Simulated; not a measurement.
# S6P2Tl2, r2SCAN: a self-consistent calculation at fixed positions

Program: an electronic-structure code (development build), plane waves with its own PAW datasets. The cell matches entry 7222697 of the Crystallography Open Database, at 1.009 times its volume per atom.

## Input

Lengths are in Å, energies in eV and positions fractional. Keys for the starting density, mixing and convergence are left out.

```yaml
crystal:
  lattice:
    - [-3.97838487, 3.45676104, 4.5235821]
    - [3.97838487, -3.45676104, 4.5235821]
    - [3.97838487, 3.45676104, -4.5235821]
  atoms:
    - { symbol: S, position: [0.5, 0.3051, 0.8051] }
    - { symbol: S, position: [0.5, 0.6949, 0.1949] }
    - { symbol: P, position: [0.3372, 0.3372, 0.0] }
    - { symbol: P, position: [0.6628, 0.6628, 0.0] }
    - { symbol: Tl, position: [0.0, 0.7351, 0.7351] }
    - { symbol: Tl, position: [0.0, 0.2649, 0.2649] }
    - { symbol: S, position: [0.4647, 0.222, 0.2427] }
    - { symbol: S, position: [0.9793, 0.222, 0.7573] }
    - { symbol: S, position: [0.5353, 0.778, 0.7573] }
    - { symbol: S, position: [0.0207, 0.778, 0.2427] }
kpoints:
  mp_grid: { grid: [4, 3, 4], shift: [0.5, 0.0, 0.0] }
magnetization:
  spin_polarized: false
scf:
  occupations: { method: cold, width: 0.0164 }
  lower_state_search: "off"
hamiltonian:
  pseudopotentials: { kind: paw }
  xc: r2scan
basis:
  ecutwfc: 500
```

## Result

- Free energy: -29874.5966 eV per cell, -2987.4597 eV per atom (its zero depends on the PAW datasets)
- Energy extrapolated to zero smearing: -29874.5966 eV per cell
- Valence electrons: 72
- k-points at the start of the run: 24
- Spin: not polarised

Electrons near each atom are the smooth valence density's integral over a sphere (radii in Å: S 1.32, P 1.39, Tl 1.40). The spheres may overlap, only waves up to 11 Å⁻¹ are summed, and the values aren't ionic charges.

| Atom | Electrons |
|---|---|
| S 1 | 5.49 |
| S 2 | 5.49 |
| P 3 | 5.60 |
| P 4 | 5.60 |
| Tl 5 | 11.12 |
| Tl 6 | 11.12 |
| S 7 | 5.46 |
| S 8 | 5.46 |
| S 9 | 5.46 |
| S 10 | 5.46 |

Long-wave Fourier components of the smooth valence density, as its integral over the cell times exp(-iG·r), in electrons:

| h k l | d, Å | Re | Im |
|---|---|---|---|
| 0 1 0 | 5.975 | -5.75 | 0.00 |
| 1 0 -1 | 5.975 | -5.75 | 0.00 |
| 0 1 -1 | 5.493 | 8.13 | 0.00 |
| 1 0 0 | 5.493 | 8.13 | 0.00 |
| 0 0 1 | 5.219 | 8.86 | 0.00 |
| 1 -1 0 | 5.219 | 8.86 | 0.00 |
| 1 1 -1 | 4.524 | 8.68 | 0.00 |
| 1 -1 -1 | 3.978 | -2.66 | 0.00 |
| 1 -1 1 | 3.457 | 13.0 | 0.00 |
| 0 2 -1 | 3.418 | -1.83 | 0.00 |
| 1 1 0 | 3.418 | -1.83 | 0.00 |
| 1 1 -2 | 3.418 | -1.83 | 0.00 |
| 2 0 -1 | 3.418 | -1.83 | 0.00 |
| 0 1 1 | 3.222 | -11.9 | 0.00 |

This state isn't known to be the ground state.
